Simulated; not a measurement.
# Sb4Ni2Y2, r2SCAN: a self-consistent calculation at fixed positions

Program: an electronic-structure code (development build), plane waves with its own PAW datasets. The cell is a known structure type with other elements put in, at an estimated volume. It was generated, and needn't be a real material.

## Input

Lengths are in Å, energies in eV and positions fractional. Keys for the starting density, mixing and convergence are left out.

```yaml
crystal:
  lattice:
    - [4.449672, 0.0, 0.0]
    - [2.224836, -5.412636, 0.0]
    - [0.0, 0.0, -7.130677]
  atoms:
    - { symbol: Sb, position: [0.356, 0.288, 0.944] }
    - { symbol: Sb, position: [0.644, 0.712, 0.444] }
    - { symbol: Sb, position: [0.644, 0.712, 0.056] }
    - { symbol: Sb, position: [0.356, 0.288, 0.556] }
    - { symbol: Ni, position: [0.791, 0.418, 0.75] }
    - { symbol: Ni, position: [0.209, 0.582, 0.25] }
    - { symbol: "Y", position: [0.072, 0.856, 0.75] }
    - { symbol: "Y", position: [0.928, 0.144, 0.25] }
kpoints:
  mp_grid: { grid: [5, 4, 3], shift: [0.5, 0.5, 0.5] }
magnetization:
  spin_polarized: false
scf:
  occupations: { method: fermi_dirac }
  lower_state_search: "off"
hamiltonian:
  pseudopotentials: { kind: paw }
  xc: r2scan
basis:
  ecutwfc: 500
```

## Result

- Free energy: -45409.5103 eV per cell, -5676.1888 eV per atom (its zero depends on the PAW datasets)
- Energy extrapolated to zero smearing: -45409.4104 eV per cell
- Valence electrons: 118
- k-points at the start of the run: 20
- Spin: not polarised

Electrons near each atom are the smooth valence density's integral over a sphere (radii in Å: Sb 1.40, Ni 1.38, Y 1.40). The spheres may overlap, only waves up to 11 Å⁻¹ are summed, and the values aren't ionic charges.

| Atom | Electrons |
|---|---|
| Sb 1 | 13.25 |
| Sb 2 | 13.25 |
| Sb 3 | 13.25 |
| Sb 4 | 13.25 |
| Ni 5 | 17.67 |
| Ni 6 | 17.67 |
| Y 7 | 8.83 |
| Y 8 | 8.83 |

Long-wave Fourier components of the smooth valence density, as its integral over the cell times exp(-iG·r), in electrons:

| h k l | d, Å | Re | Im |
|---|---|---|---|
| 0 1 0 | 5.413 | -30.0 | 0.00 |
| 0 1 1 | 4.311 | 19.1 | 0.00 |
| 0 1 -1 | 4.311 | -19.1 | 0.00 |
| 1 0 0 | 4.116 | -6.76 | 0.00 |
| 1 1 0 | 4.116 | -6.76 | 0.00 |
| 0 0 2 | 3.565 | -11.0 | 0.00 |
| 1 0 1 | 3.564 | -12.1 | 0.00 |
| 1 0 -1 | 3.564 | 12.1 | 0.00 |
| 1 1 1 | 3.564 | 12.1 | 0.00 |
| 1 1 -1 | 3.564 | -12.1 | 0.00 |
| 0 1 2 | 2.977 | 11.1 | 0.00 |
| 0 1 -2 | 2.977 | 11.1 | 0.00 |
| 1 2 0 | 2.803 | 14.0 | 0.00 |
| 1 -1 0 | 2.803 | 14.0 | 0.00 |

This state isn't known to be the ground state.
